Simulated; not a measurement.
# F4Ru2, RPBE: a self-consistent calculation at fixed positions

Program: an electronic-structure code (development build), plane waves with its own PAW datasets. The cell is a known structure type with other elements put in, at an estimated volume. It was generated, and needn't be a real material.

## Input

Lengths are in Å, energies in eV and positions fractional. Keys for the starting density, mixing and convergence are left out.

```yaml
crystal:
  lattice:
    - [4.763044, 0.0, 0.0]
    - [0.0, 4.763044, 0.0]
    - [0.0, 0.0, 3.158768]
  atoms:
    - { symbol: F, position: [0.30369, 0.30369, 0.0] }
    - { symbol: F, position: [0.19631, 0.80369, 0.5] }
    - { symbol: F, position: [0.69631, 0.69631, 0.0] }
    - { symbol: F, position: [0.80369, 0.19631, 0.5] }
    - { symbol: Ru, position: [0.0, 0.0, 0.0] }
    - { symbol: Ru, position: [0.5, 0.5, 0.5] }
kpoints:
  mp_grid: { grid: [4, 4, 6], shift: [0.0, 0.0, 0.0] }
magnetization:
  spin_polarized: true
  magnetic_field: 7.29
scf:
  occupations: { method: fermi_dirac }
hamiltonian:
  pseudopotentials: { kind: paw }
  xc: rpbe
basis:
  ecutwfc: 420
```

## Result

- Free energy: -15007.7007 eV per cell, -2501.2834 eV per atom (its zero depends on the PAW datasets)
- Energy extrapolated to zero smearing: -15007.6812 eV per cell
- Valence electrons: 60
- k-points at the start of the run: 24
- Spin: collinear, with every site's spin moment under 0.01 μB

Electrons near each atom are the smooth valence density's integral over a sphere (radii in Å: F 0.96, Ru 1.40). The spheres may overlap, only waves up to 11 Å⁻¹ are summed, and the values aren't ionic charges.

| Atom | Electrons |
|---|---|
| F 1 | 6.77 |
| F 2 | 6.77 |
| F 3 | 6.77 |
| F 4 | 6.77 |
| Ru 5 | 15.33 |
| Ru 6 | 15.33 |

Long-wave Fourier components of the smooth valence density, as its integral over the cell times exp(-iG·r), in electrons:

| h k l | d, Å | Re | Im |
|---|---|---|---|
| 1 1 0 | 3.368 | 23.6 | 0.00 |
| 1 -1 0 | 3.368 | 23.6 | 0.00 |
| 0 1 1 | 2.632 | 10.5 | 0.00 |
| 0 1 -1 | 2.632 | 10.5 | 0.00 |
| 1 0 1 | 2.632 | 10.5 | 0.00 |
| 1 0 -1 | 2.632 | 10.5 | 0.00 |
| 0 2 0 | 2.381 | 0.66 | 0.00 |
| 2 0 0 | 2.381 | 0.66 | 0.00 |
| 1 1 1 | 2.304 | -16.1 | 0.00 |
| 1 1 -1 | 2.304 | -16.1 | 0.00 |
| 1 -1 1 | 2.304 | 16.1 | 0.00 |
| 1 -1 -1 | 2.304 | 16.1 | 0.00 |
| 1 2 0 | 2.130 | 9.94 | 0.00 |
| 1 -2 0 | 2.130 | -9.94 | 0.00 |

This state isn't known to be the ground state.
